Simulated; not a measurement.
# NaScP2, PBE: a self-consistent calculation at fixed positions

Program: an electronic-structure code (development build), plane waves with its own PAW datasets. The cell is a known structure type with other elements put in, at an estimated volume. It was generated, and needn't be a real material.

## Input

Lengths are in Å, energies in eV and positions fractional. Keys for the starting density, mixing and convergence are left out.

```yaml
crystal:
  lattice:
    - [3.502816, 0.0, 0.0]
    - [-1.751408, 3.033532, 0.0]
    - [0.0, -2.022351, 6.000293]
  atoms:
    - { symbol: Na, position: [0.5, 0.0, 0.5] }
    - { symbol: Sc, position: [0.0, 0.0, 0.0] }
    - { symbol: P, position: [0.262, 0.524, 0.786] }
    - { symbol: P, position: [0.738, 0.476, 0.214] }
kpoints:
  mp_grid: { grid: [6, 6, 3], shift: [0.0, 0.5, 0.5] }
magnetization:
  spin_polarized: false
scf:
  occupations: { method: fermi_dirac, width: 0.0275 }
  lower_state_search: "off"
hamiltonian:
  pseudopotentials: { kind: paw }
  xc: pbe
basis:
  ecutwfc: 420
```

## Result

- Free energy: -5134.0190 eV per cell, -1283.5047 eV per atom (its zero depends on the PAW datasets)
- Energy extrapolated to zero smearing: -5134.0152 eV per cell
- Valence electrons: 30
- k-points at the start of the run: 33
- Spin: not polarised

Electrons near each atom are the smooth valence density's integral over a sphere (radii in Å: Na 1.40, Sc 1.40, P 1.39). The spheres may overlap, only waves up to 11 Å⁻¹ are summed, and the values aren't ionic charges.

| Atom | Electrons |
|---|---|
| Na 1 | 8.63 |
| Sc 2 | 10.37 |
| P 3 | 4.70 |
| P 4 | 4.70 |

Long-wave Fourier components of the smooth valence density, as its integral over the cell times exp(-iG·r), in electrons:

| h k l | d, Å | Re | Im |
|---|---|---|---|
| 0 0 1 | 6.000 | 3.00 | 0.00 |
| 0 0 2 | 3.000 | 9.79 | 0.00 |
| 0 1 -1 | 2.991 | -0.56 | 0.00 |
| 1 0 0 | 2.991 | -0.56 | 0.00 |
| 1 -1 0 | 2.991 | -0.56 | 0.00 |
| 0 1 0 | 2.875 | 9.50 | 0.00 |
| 1 0 -1 | 2.875 | 9.46 | 0.00 |
| 1 -1 1 | 2.875 | 9.46 | 0.00 |
| 0 1 -2 | 2.515 | 13.6 | 0.00 |
| 1 0 1 | 2.515 | 13.6 | 0.00 |
| 1 -1 -1 | 2.515 | 13.6 | 0.00 |
| 1 0 -2 | 2.320 | -1.59 | 0.00 |
| 1 -1 2 | 2.320 | -1.59 | 0.00 |
| 0 1 1 | 2.320 | -1.57 | 0.00 |

This state isn't known to be the ground state.
